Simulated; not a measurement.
# Li4Ge2Zr, PBE: a self-consistent calculation at fixed positions

Program: an electronic-structure code (development build), plane waves with its own PAW datasets. The cell is strained, with displaced atoms. It was generated, and needn't be a real material.

## Input

Lengths are in Å, energies in eV and positions fractional. Keys for the starting density, mixing and convergence are left out.

```yaml
crystal:
  lattice:
    - [4.876666, 0.046281, 0.024316]
    - [-2.398252, 4.224319, 0.020446]
    - [-2.393758, 1.441009, 6.120828]
  atoms:
    - { symbol: Li, position: [0.741615, 0.217663, 0.331095] }
    - { symbol: Li, position: [0.244801, 0.847014, 0.674084] }
    - { symbol: Li, position: [0.924804, 0.050329, 0.80101] }
    - { symbol: Li, position: [0.055533, 0.859788, 0.26145] }
    - { symbol: Ge, position: [0.662745, 0.378182, 0.901536] }
    - { symbol: Ge, position: [0.385873, 0.656479, 0.07571] }
    - { symbol: Zr, position: [0.552936, 0.512787, 0.4673] }
kpoints:
  mp_grid: { grid: [4, 5, 3], shift: [0.5, 0.0, 0.5] }
magnetization:
  spin_polarized: false
scf:
  occupations: { method: fermi_dirac }
  lower_state_search: "off"
hamiltonian:
  pseudopotentials: { kind: paw }
  xc: pbe
basis:
  ecutwfc: 420
```

## Result

- Free energy: -13591.2596 eV per cell, -1941.6085 eV per atom (its zero depends on the PAW datasets)
- Energy extrapolated to zero smearing: -13591.1767 eV per cell
- Valence electrons: 52
- k-points at the start of the run: 30
- Spin: not polarised

Electrons near each atom are the smooth valence density's integral over a sphere (radii in Å: Li 1.40, Ge 1.40, Zr 1.40). The spheres may overlap, only waves up to 11 Å⁻¹ are summed, and the values aren't ionic charges.

| Atom | Electrons |
|---|---|
| Li 1 | 2.83 |
| Li 2 | 2.84 |
| Li 3 | 2.60 |
| Li 4 | 2.72 |
| Ge 5 | 12.77 |
| Ge 6 | 12.96 |
| Zr 7 | 10.14 |

Long-wave Fourier components of the smooth valence density, as its integral over the cell times exp(-iG·r), in electrons:

| h k l | d, Å | Re | Im |
|---|---|---|---|
| 0 0 1 | 6.121 | 9.91 | -0.58 |
| 1 0 0 | 4.168 | -18.1 | 5.06 |
| 0 1 0 | 4.123 | -17.1 | 2.93 |
| 1 -1 -1 | 4.088 | -17.5 | 5.26 |
| 0 1 1 | 3.877 | 2.83 | 2.27 |
| 1 0 -1 | 3.843 | 1.47 | -2.79 |
| 1 -1 0 | 3.817 | 1.82 | -3.10 |
| 1 0 1 | 3.150 | -10.4 | 1.02 |
| 1 -1 -2 | 3.095 | -11.9 | 0.40 |
| 0 1 -1 | 3.094 | -11.8 | 0.37 |
| 0 0 2 | 3.061 | 8.66 | 5.04 |
| 0 1 2 | 2.799 | 1.61 | -1.71 |
| 1 -1 1 | 2.764 | 1.56 | 2.11 |
| 1 0 -2 | 2.760 | 3.28 | 0.49 |

This state isn't known to be the ground state.
